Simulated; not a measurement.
# SbNi2Li3O6, PBE: a self-consistent calculation at fixed positions

Program: an electronic-structure code (development build), plane waves with its own PAW datasets. The cell is strained, with displaced atoms. It was generated, and needn't be a real material.

## Input

Lengths are in Å, energies in eV and positions fractional. Keys for the starting density, mixing and convergence are left out.

```yaml
crystal:
  lattice:
    - [2.648405, 4.364547, -0.0625]
    - [2.634649, -4.356597, 0.069852]
    - [1.764985, 0.074335, -4.904278]
  atoms:
    - { symbol: Sb, position: [0.003022, 0.017795, 0.017618] }
    - { symbol: Ni, position: [0.321924, 0.64756, 0.010582] }
    - { symbol: Ni, position: [0.683899, 0.328105, 0.998824] }
    - { symbol: Li, position: [0.174313, 0.835034, 0.504404] }
    - { symbol: Li, position: [0.828549, 0.174376, 0.490456] }
    - { symbol: Li, position: [0.491773, 0.492013, 0.502443] }
    - { symbol: O, position: [0.748463, 0.751, 0.766991] }
    - { symbol: O, position: [0.241185, 0.232158, 0.228043] }
    - { symbol: O, position: [0.405082, 0.087136, 0.773022] }
    - { symbol: O, position: [0.907306, 0.595929, 0.230202] }
    - { symbol: O, position: [0.596328, 0.929013, 0.233402] }
    - { symbol: O, position: [0.09031, 0.418912, 0.777116] }
kpoints:
  mp_grid: { grid: [4, 4, 4], shift: [0.0, 0.0, 0.0] }
magnetization:
  spin_polarized: false
scf:
  occupations: { method: fermi_dirac, width: 0.0244 }
  lower_state_search: "off"
hamiltonian:
  pseudopotentials: { kind: paw }
  xc: pbe
basis:
  ecutwfc: 420
```

## Result

- Free energy: -22182.6679 eV per cell, -1848.5557 eV per atom (its zero depends on the PAW datasets)
- Energy extrapolated to zero smearing: -22182.6549 eV per cell
- Valence electrons: 96
- k-points at the start of the run: 36
- Spin: not polarised

Electrons near each atom are the smooth valence density's integral over a sphere (radii in Å: Sb 1.40, Ni 1.38, Li 1.40, O 0.95). The spheres may overlap, only waves up to 11 Å⁻¹ are summed, and the values aren't ionic charges.

| Atom | Electrons |
|---|---|
| Sb 1 | 14.00 |
| Ni 2 | 17.85 |
| Ni 3 | 17.97 |
| Li 4 | 3.13 |
| Li 5 | 3.11 |
| Li 6 | 3.17 |
| O 7 | 5.62 |
| O 8 | 5.78 |
| O 9 | 5.69 |
| O 10 | 5.71 |
| O 11 | 5.74 |
| O 12 | 5.73 |

Long-wave Fourier components of the smooth valence density, as its integral over the cell times exp(-iG·r), in electrons:

| h k l | d, Å | Re | Im |
|---|---|---|---|
| 0 0 1 | 4.905 | 40.6 | -2.26 |
| 1 -1 0 | 4.359 | -4.53 | 1.84 |
| 0 1 0 | 4.333 | -4.69 | -2.67 |
| 1 0 0 | 4.307 | -1.73 | 0.02 |
| 1 0 1 | 3.880 | -1.60 | -1.38 |
| 0 1 1 | 3.819 | -5.14 | -4.22 |
| 1 -1 1 | 3.308 | -4.96 | 1.67 |
| 1 -1 -1 | 3.211 | -6.41 | 2.85 |
| 0 1 -1 | 2.874 | -6.48 | -0.88 |
| 1 0 -1 | 2.834 | -2.63 | 0.77 |
| 1 1 1 | 2.600 | 24.3 | -1.25 |
| 1 -2 0 | 2.517 | 26.7 | -2.86 |
| 2 -1 0 | 2.501 | 26.6 | -2.34 |
| 1 1 0 | 2.487 | 13.5 | 0.55 |

This state isn't known to be the ground state.
